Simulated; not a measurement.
# I2Ga4, Hartree-Fock: a self-consistent calculation at fixed positions

Program: an electronic-structure code (development build), plane waves with its own PAW datasets. The cell is a known structure type with other elements put in, then strained and with its atoms displaced. It was generated, and needn't be a real material.

## Input

Lengths are in Å, energies in eV and positions fractional. Keys for the starting density, mixing and convergence are left out.

```yaml
crystal:
  lattice:
    - [4.771334, 0.00685, 0.075754]
    - [-2.379735, 4.08528, -0.113428]
    - [0.121786, -0.140248, 7.93969]
  atoms:
    - { symbol: I, position: [0.990274, 0.97842, 0.23968] }
    - { symbol: I, position: [0.019896, 0.997987, 0.747617] }
    - { symbol: Ga, position: [0.322091, 0.6581, 0.451846] }
    - { symbol: Ga, position: [0.663308, 0.321863, 0.945836] }
    - { symbol: Ga, position: [0.335275, 0.67347, 0.041887] }
    - { symbol: Ga, position: [0.653689, 0.325823, 0.545334] }
kpoints:
  mp_grid: { grid: [3, 3, 1], shift: [0, 0, 0] }
magnetization:
  spin_polarized: false
scf:
  occupations: { method: fermi_dirac }
hamiltonian:
  pseudopotentials: { kind: paw }
  xc: hf
total_charge: -1
basis:
  ecutwfc: 420
```

## Result

The hybrid ran on the mesh above. Its free energy and density were then corrected to a 4×5×3 mesh, by adding the change that a PBE run showed between the two meshes.

- Free energy: -29865.1458 eV per cell, -4977.5243 eV per atom (its zero depends on the PAW datasets)
- Valence electrons: 87
- k-points at the start of the run: 5
- Spin: not polarised

Electrons near each atom are the smooth valence density's integral over a sphere (radii in Å: I 1.40, Ga 1.40). The spheres may overlap, only waves up to 11 Å⁻¹ are summed, and the values aren't ionic charges.

| Atom | Electrons |
|---|---|
| I 1 | 15.21 |
| I 2 | 15.20 |
| Ga 3 | 11.75 |
| Ga 4 | 11.77 |
| Ga 5 | 11.77 |
| Ga 6 | 11.77 |

Long-wave Fourier components of the smooth valence density, as its integral over the cell times exp(-iG·r), in electrons:

| h k l | d, Å | Re | Im |
|---|---|---|---|
| 0 0 1 | 7.933 | 0.69 | 0.72 |
| 1 0 0 | 4.126 | 3.83 | -1.62 |
| 1 -1 0 | 4.113 | 3.66 | -2.81 |
| 0 1 0 | 4.087 | 5.23 | 1.17 |
| 0 0 2 | 3.966 | 9.72 | -0.33 |
| 1 -1 1 | 3.721 | 10.5 | 0.25 |
| 0 1 -1 | 3.688 | -9.97 | 0.51 |
| 1 0 1 | 3.674 | -7.41 | -0.23 |
| 1 0 -1 | 3.647 | 8.16 | 1.24 |
| 1 -1 -1 | 3.586 | -10.8 | 0.84 |
| 0 1 1 | 3.581 | 13.2 | 0.90 |
| 1 -1 2 | 2.922 | -35.0 | -0.10 |
| 0 1 -2 | 2.899 | -34.2 | 1.11 |
| 1 0 2 | 2.872 | -34.3 | -2.15 |

This state isn't known to be the ground state.
